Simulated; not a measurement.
# Ba2BiSbO6, PBE: a self-consistent calculation at fixed positions

Program: an electronic-structure code (development build), plane waves with its own PAW datasets. The cell matches entry 2100575 of the Crystallography Open Database, at 0.998 times its volume per atom.

## Input

Lengths are in Å, energies in eV and positions fractional. Keys for the starting density, mixing and convergence are left out.

```yaml
crystal:
  lattice:
    - [-4.286067, 4.286087, 0.0]
    - [4.286067, 0.0, 4.286087]
    - [4.286067, 4.286087, 0.0]
  atoms:
    - { symbol: Ba, position: [0.25, 0.5, 0.25] }
    - { symbol: Ba, position: [0.75, 0.5, 0.75] }
    - { symbol: Bi, position: [0.0, 0.0, 0.0] }
    - { symbol: Sb, position: [0.5, 0.0, 0.5] }
    - { symbol: O, position: [0.73129, 0.0, 0.26871] }
    - { symbol: O, position: [0.26871, 0.0, 0.26871] }
    - { symbol: O, position: [0.26871, 0.0, 0.73129] }
    - { symbol: O, position: [0.73129, 0.0, 0.73129] }
    - { symbol: O, position: [0.26871, 0.53742, 0.73129] }
    - { symbol: O, position: [0.73129, 0.46258, 0.26871] }
kpoints:
  mp_grid: { grid: [4, 4, 4], shift: [0.0, 0.0, 0.0] }
magnetization:
  spin_polarized: false
scf:
  occupations: { method: fermi_dirac }
  lower_state_search: "off"
hamiltonian:
  pseudopotentials: { kind: paw }
  xc: pbe
basis:
  ecutwfc: 420
```

## Result

- Free energy: -34189.8066 eV per cell, -3418.9807 eV per atom (its zero depends on the PAW datasets)
- Energy extrapolated to zero smearing: -34189.8066 eV per cell
- Valence electrons: 86
- k-points at the start of the run: 8
- Spin: not polarised

Electrons near each atom are the smooth valence density's integral over a sphere (radii in Å: Ba 1.40, Bi 1.40, Sb 1.40, O 0.95). The spheres may overlap, only waves up to 11 Å⁻¹ are summed, and the values aren't ionic charges.

| Atom | Electrons |
|---|---|
| Ba 1 | 7.34 |
| Ba 2 | 7.34 |
| Bi 3 | 12.74 |
| Sb 4 | 14.01 |
| O 5 | 5.70 |
| O 6 | 5.70 |
| O 7 | 5.70 |
| O 8 | 5.70 |
| O 9 | 5.70 |
| O 10 | 5.70 |

Long-wave Fourier components of the smooth valence density, as its integral over the cell times exp(-iG·r), in electrons:

| h k l | d, Å | Re | Im |
|---|---|---|---|
| 0 0 1 | 4.949 | -4.30 | 0.00 |
| 0 1 1 | 4.949 | -4.30 | 0.00 |
| 1 0 0 | 4.949 | -4.30 | 0.00 |
| 1 -1 0 | 4.949 | -4.30 | 0.00 |
| 0 1 0 | 4.286 | 21.1 | 0.00 |
| 1 0 1 | 4.286 | 21.1 | 0.00 |
| 1 -1 -1 | 4.286 | 21.1 | 0.00 |
| 0 1 2 | 3.031 | 15.0 | 0.00 |
| 1 0 -1 | 3.031 | 15.0 | 0.00 |
| 1 -1 1 | 3.031 | 15.0 | 0.00 |
| 2 -1 0 | 3.031 | 15.0 | 0.00 |
| 1 1 1 | 3.031 | 15.0 | 0.00 |
| 1 -2 -1 | 3.031 | 15.0 | 0.00 |
| 0 1 -1 | 2.585 | -0.15 | 0.00 |

This state isn't known to be the ground state.
